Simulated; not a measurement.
# Ir, a composed functional: a self-consistent calculation at fixed positions

Program: an electronic-structure code (development build), plane waves with its own PAW datasets. The system is an isolated atom, molecule or cluster in a periodic box.

## Input

Lengths are in Å, energies in eV and positions fractional. Keys for the starting density, mixing and convergence are left out.

```yaml
crystal:
  lattice:
    - [7.326104, 0.0, 0.0]
    - [0.0, 7.717665, 0.0]
    - [0.0, 0.0, 7.363025]
  atoms:
    - { symbol: Ir, position: [0.5, 0.5, 0.5], spin: 3.0 }
kpoints:
  mp_grid: { grid: [1, 1, 1], shift: [0.0, 0.0, 0.0] }
magnetization:
  spin_polarized: true
scf:
  occupations: { method: gaussian, width: 0.0323 }
hamiltonian:
  pseudopotentials: { kind: paw }
  xc: { exchange: slater, correlation: lda }
basis:
  ecutwfc: 420
```

## Result

- Free energy: -11654.1632 eV per cell, -11654.1632 eV per atom (its zero depends on the PAW datasets)
- Energy extrapolated to zero smearing: -11654.1546 eV per cell
- Valence electrons: 17
- k-points at the start of the run: 1 (the crystal's symmetry wasn't imposed)
- Spin: collinear
- Total spin moment of the cell: about 3.0 μB

Electrons near each atom are the smooth valence density's integral over a sphere (radii in Å: Ir 1.40). The spheres may overlap, only waves up to 11 Å⁻¹ are summed, and the values aren't ionic charges. The spin moments are the program's own, from other spheres that don't overlap.

| Atom | Electrons | Spin moment, μB |
|---|---|---|
| Ir 1 | 15.23 | 3.00 |

Long-wave Fourier components of the smooth valence density, as its integral over the cell times exp(-iG·r), in electrons:

| h k l | d, Å | Re | Im |
|---|---|---|---|
| 0 1 0 | 7.718 | -15.5 | 0.00 |
| 0 0 1 | 7.363 | -15.3 | 0.00 |
| 1 0 0 | 7.326 | -15.3 | 0.00 |
| 0 1 1 | 5.327 | 14.0 | 0.00 |
| 0 1 -1 | 5.327 | 14.1 | 0.00 |
| 1 1 0 | 5.313 | 14.0 | 0.00 |
| 1 -1 0 | 5.313 | 14.0 | 0.00 |
| 1 0 1 | 5.193 | 13.9 | 0.00 |
| 1 0 -1 | 5.193 | 13.9 | 0.00 |
| 1 1 1 | 4.309 | -12.8 | 0.00 |
| 1 1 -1 | 4.309 | -12.8 | 0.00 |
| 1 -1 1 | 4.309 | -12.8 | 0.00 |
| 1 -1 -1 | 4.309 | -12.8 | 0.00 |
| 0 2 0 | 3.859 | 12.1 | 0.00 |

This state isn't known to be the ground state.
